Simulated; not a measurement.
# Zr4Au2, r2SCAN: a self-consistent calculation at fixed positions

Program: an electronic-structure code (development build), plane waves with its own PAW datasets. The cell is a crystal's, with a point defect. It was generated, and needn't be a real material.

## Input

Lengths are in Å, energies in eV and positions fractional. Keys for the starting density, mixing and convergence are left out.

```yaml
crystal:
  lattice:
    - [-1.606127, 1.659666, 5.782981]
    - [3.218034, -0.03596, 0.011288]
    - [-0.071919, 6.174473, 0.10609]
  atoms:
    - { symbol: Zr, position: [0.658242, 0.326396, 0.83415] }
    - { symbol: Au, position: [0.658481, 0.322354, 0.336499] }
    - { symbol: Zr, position: [0.338095, 0.676222, 0.661862] }
    - { symbol: Zr, position: [0.348082, 0.671029, 0.157648] }
    - { symbol: Au, position: [0.003599, 0.992033, 0.99901] }
    - { symbol: Zr, position: [0.001332, 0.987069, 0.495238] }
kpoints:
  mp_grid: { grid: [3, 6, 3], shift: [0.5, 0.5, 0.0] }
magnetization:
  spin_polarized: false
scf:
  occupations: { method: fermi_dirac }
  lower_state_search: "off"
hamiltonian:
  pseudopotentials: { kind: paw }
  xc: r2scan
basis:
  ecutwfc: 500
```

## Result

- Free energy: -43108.0001 eV per cell, -7184.6667 eV per atom (its zero depends on the PAW datasets)
- Energy extrapolated to zero smearing: -43107.8919 eV per cell
- Valence electrons: 86
- k-points at the start of the run: 27
- Spin: not polarised

Electrons near each atom are the smooth valence density's integral over a sphere (radii in Å: Zr 1.40, Au 1.40). The spheres may overlap, only waves up to 11 Å⁻¹ are summed, and the values aren't ionic charges.

| Atom | Electrons |
|---|---|
| Zr 1 | 10.32 |
| Au 2 | 18.05 |
| Zr 3 | 10.24 |
| Zr 4 | 10.28 |
| Au 5 | 17.98 |
| Zr 6 | 10.21 |

Long-wave Fourier components of the smooth valence density, as its integral over the cell times exp(-iG·r), in electrons:

| h k l | d, Å | Re | Im |
|---|---|---|---|
| 0 0 1 | 5.910 | 3.41 | -5.80 |
| 1 0 0 | 5.759 | 1.24 | 5.39 |
| 1 0 1 | 4.893 | 13.4 | -0.06 |
| 1 0 -1 | 3.633 | 3.08 | -6.11 |
| 0 1 0 | 3.105 | 4.37 | -4.33 |
| 1 -1 0 | 3.092 | 2.96 | -6.41 |
| 1 0 2 | 3.006 | 3.01 | -5.26 |
| 0 0 2 | 2.955 | 4.24 | 5.31 |
| 2 0 1 | 2.946 | 3.09 | 3.99 |
| 2 0 0 | 2.880 | 5.67 | -5.75 |
| 1 -1 1 | 2.861 | 3.57 | 4.52 |
| 0 1 1 | 2.813 | 2.28 | 4.85 |
| 0 1 -1 | 2.689 | 10.8 | 0.85 |
| 1 -1 -1 | 2.633 | 10.8 | 0.31 |

This state isn't known to be the ground state.
